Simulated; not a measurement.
# Hg2Br2Se2, PBE: a self-consistent calculation at fixed positions

Program: an electronic-structure code (development build), plane waves with its own PAW datasets. The cell is a known structure type with other elements put in, then strained and with its atoms displaced. It was generated, and needn't be a real material.

## Input

Lengths are in Å, energies in eV and positions fractional. Keys for the starting density, mixing and convergence are left out.

```yaml
crystal:
  lattice:
    - [6.328986, 0.001505, -0.006529]
    - [0.001031, 4.288356, 0.007363]
    - [-0.214752, 0.014984, 8.838724]
  atoms:
    - { symbol: Hg, position: [0.058895, 0.260373, 0.195217] }
    - { symbol: Hg, position: [0.956195, 0.733416, 0.802824] }
    - { symbol: Br, position: [0.738365, 0.246427, 0.028411] }
    - { symbol: Br, position: [0.25974, 0.723625, 0.966133] }
    - { symbol: Se, position: [0.35068, 0.225455, 0.355311] }
    - { symbol: Se, position: [0.664042, 0.733656, 0.639303] }
kpoints:
  mp_grid: { grid: [3, 4, 2], shift: [0.5, 0.5, 0.5] }
magnetization:
  spin_polarized: false
scf:
  occupations: { method: fermi_dirac }
  lower_state_search: "off"
hamiltonian:
  pseudopotentials: { kind: paw }
  xc: pbe
basis:
  ecutwfc: 420
```

## Result

- Free energy: -44130.4645 eV per cell, -7355.0774 eV per atom (its zero depends on the PAW datasets)
- Energy extrapolated to zero smearing: -44130.3420 eV per cell
- Valence electrons: 86
- k-points at the start of the run: 12
- Spin: not polarised

Electrons near each atom are the smooth valence density's integral over a sphere (radii in Å: Hg 1.40, Br 1.40, Se 1.40). The spheres may overlap, only waves up to 11 Å⁻¹ are summed, and the values aren't ionic charges.

| Atom | Electrons |
|---|---|
| Hg 1 | 18.67 |
| Hg 2 | 18.73 |
| Br 3 | 6.06 |
| Br 4 | 6.12 |
| Se 5 | 14.87 |
| Se 6 | 14.85 |

Long-wave Fourier components of the smooth valence density, as its integral over the cell times exp(-iG·r), in electrons:

| h k l | d, Å | Re | Im |
|---|---|---|---|
| 0 0 1 | 8.838 | 5.76 | -0.04 |
| 1 0 0 | 6.327 | 16.7 | -0.84 |
| 1 0 -1 | 5.207 | 45.3 | -2.79 |
| 1 0 1 | 5.084 | -6.51 | 0.27 |
| 0 0 2 | 4.419 | -21.5 | -0.20 |
| 0 1 0 | 4.288 | -2.61 | -0.02 |
| 0 1 1 | 3.863 | -50.2 | -3.85 |
| 0 1 -1 | 3.853 | 46.7 | 2.55 |
| 1 0 -2 | 3.667 | -35.6 | 2.37 |
| 1 0 2 | 3.581 | -1.56 | 0.76 |
| 1 1 0 | 3.551 | -24.0 | -0.61 |
| 1 -1 0 | 3.549 | 18.6 | -3.20 |
| 1 -1 -1 | 3.313 | -30.3 | 2.61 |
| 1 1 -1 | 3.308 | 28.9 | 0.05 |

This state isn't known to be the ground state.
